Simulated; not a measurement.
# Li16As16, r2SCAN: a self-consistent calculation at fixed positions

Program: an electronic-structure code (development build), plane waves with its own PAW datasets. The cell is a slab in vacuum. It was generated, and needn't be a real material.

## Input

Lengths are in Å, energies in eV and positions fractional. Keys for the starting density, mixing and convergence are left out.

```yaml
crystal:
  lattice:
    - [9.494212, 0.0, 0.0]
    - [-0.027358, -5.339051, 0.0]
    - [0.0, 0.0, 28.0312892]
  atoms:
    - { symbol: Li, position: [0.369513, 0.466012, 0.48210685] }
    - { symbol: Li, position: [0.446094, 0.366121, 0.69676743] }
    - { symbol: Li, position: [0.219349, 0.858516, 0.43708516] }
    - { symbol: Li, position: [0.267781, 0.900429, 0.62998873] }
    - { symbol: Li, position: [0.661724, 0.55491, 0.32815117] }
    - { symbol: Li, position: [0.770975, 0.557754, 0.532465] }
    - { symbol: Li, position: [0.858371, 0.04809, 0.38338413] }
    - { symbol: Li, position: [0.942808, 0.093247, 0.60214243] }
    - { symbol: Li, position: [0.080927, 0.71176, 0.33598199] }
    - { symbol: Li, position: [0.111871, 0.632214, 0.54210947] }
    - { symbol: Li, position: [0.465031, 0.225147, 0.36963654] }
    - { symbol: Li, position: [0.538517, 0.086157, 0.57461289] }
    - { symbol: Li, position: [0.00967, 0.327339, 0.4718922] }
    - { symbol: Li, position: [0.104185, 0.316602, 0.67633948] }
    - { symbol: Li, position: [0.610789, 0.817952, 0.4270936] }
    - { symbol: Li, position: [0.63323, 0.831949, 0.64566184] }
    - { symbol: As, position: [0.291535, 0.93878, 0.30323258] }
    - { symbol: As, position: [0.346217, 0.907293, 0.50400943] }
    - { symbol: As, position: [0.216835, 0.419412, 0.40018006] }
    - { symbol: As, position: [0.325444, 0.412707, 0.60540713] }
    - { symbol: As, position: [0.817675, 0.112794, 0.69527459] }
    - { symbol: As, position: [0.778358, 0.096785, 0.49941365] }
    - { symbol: As, position: [0.865594, 0.649546, 0.41834752] }
    - { symbol: As, position: [0.858359, 0.559269, 0.61557123] }
    - { symbol: As, position: [0.087541, 0.081555, 0.33739193] }
    - { symbol: As, position: [0.212952, 0.096937, 0.54588571] }
    - { symbol: As, position: [0.423849, 0.656025, 0.37026064] }
    - { symbol: As, position: [0.468814, 0.693148, 0.5761401] }
    - { symbol: As, position: [0.929417, 0.83318, 0.47327248] }
    - { symbol: As, position: [0.023292, 0.856135, 0.67803046] }
    - { symbol: As, position: [0.629626, 0.351642, 0.45633569] }
    - { symbol: As, position: [0.702866, 0.333335, 0.6442701] }
kpoints:
  mp_grid: { grid: [2, 4, 1], shift: [0.5, 0.0, 0.0] }
magnetization:
  spin_polarized: false
scf:
  occupations: { method: fermi_dirac, width: 0.0675 }
  lower_state_search: "off"
hamiltonian:
  pseudopotentials: { kind: paw }
  xc: r2scan
efield:
  axis: 3
  dipole_correction: true
  amplitude: -0.268
basis:
  ecutwfc: 500
```

## Result

- Free energy: -81117.1627 eV per cell, -2534.9113 eV per atom (its zero depends on the PAW datasets)
- Energy extrapolated to zero smearing: -81117.1416 eV per cell
- Valence electrons: 288
- k-points at the start of the run: 4
- Spin: not polarised

Electrons near each atom are the smooth valence density's integral over a sphere (radii in Å: Li 1.40, As 1.40). The spheres may overlap, only waves up to 11 Å⁻¹ are summed, and the values aren't ionic charges.

| Atom | Electrons |
|---|---|
| Li 1 | 2.68 |
| Li 2 | 2.30 |
| Li 3 | 2.83 |
| Li 4 | 2.68 |
| Li 5 | 2.33 |
| Li 6 | 2.72 |
| Li 7 | 2.71 |
| Li 8 | 2.62 |
| Li 9 | 3.25 |
| Li 10 | 2.53 |
| Li 11 | 2.71 |
| Li 12 | 2.83 |
| Li 13 | 2.65 |
| Li 14 | 2.48 |
| Li 15 | 2.72 |
| Li 16 | 2.68 |
| As 17 | 13.98 |
| As 18 | 14.64 |
| As 19 | 14.02 |
| As 20 | 14.30 |
| As 21 | 14.29 |
| As 22 | 14.50 |
| As 23 | 14.76 |
| As 24 | 14.44 |
| As 25 | 14.20 |
| As 26 | 14.57 |
| As 27 | 14.09 |
| As 28 | 14.37 |
| As 29 | 15.09 |
| As 30 | 14.01 |
| As 31 | 14.08 |
| As 32 | 14.73 |

Long-wave Fourier components of the smooth valence density, as its integral over the cell times exp(-iG·r), in electrons:

| h k l | d, Å | Re | Im |
|---|---|---|---|
| 0 0 1 | 28.031 | -213 | 11.4 |
| 0 0 2 | 14.016 | 60.3 | -9.56 |
| 1 0 0 | 9.494 | 12.8 | -7.44 |
| 0 0 3 | 9.344 | 41.0 | -3.45 |
| 1 0 1 | 8.992 | -38.8 | 10.2 |
| 1 0 -1 | 8.992 | 32.8 | -4.01 |
| 1 0 2 | 7.860 | 10.4 | 7.50 |
| 1 0 -2 | 7.860 | -37.7 | 3.23 |
| 0 0 4 | 7.008 | -38.0 | 14.1 |
| 1 0 3 | 6.660 | 40.1 | -31.4 |
| 1 0 -3 | 6.660 | -10.5 | 11.2 |
| 1 0 4 | 5.638 | -57.3 | 38.5 |
| 1 0 -4 | 5.638 | 65.3 | -19.9 |
| 0 0 5 | 5.606 | -11.7 | -14.4 |

This state isn't known to be the ground state.
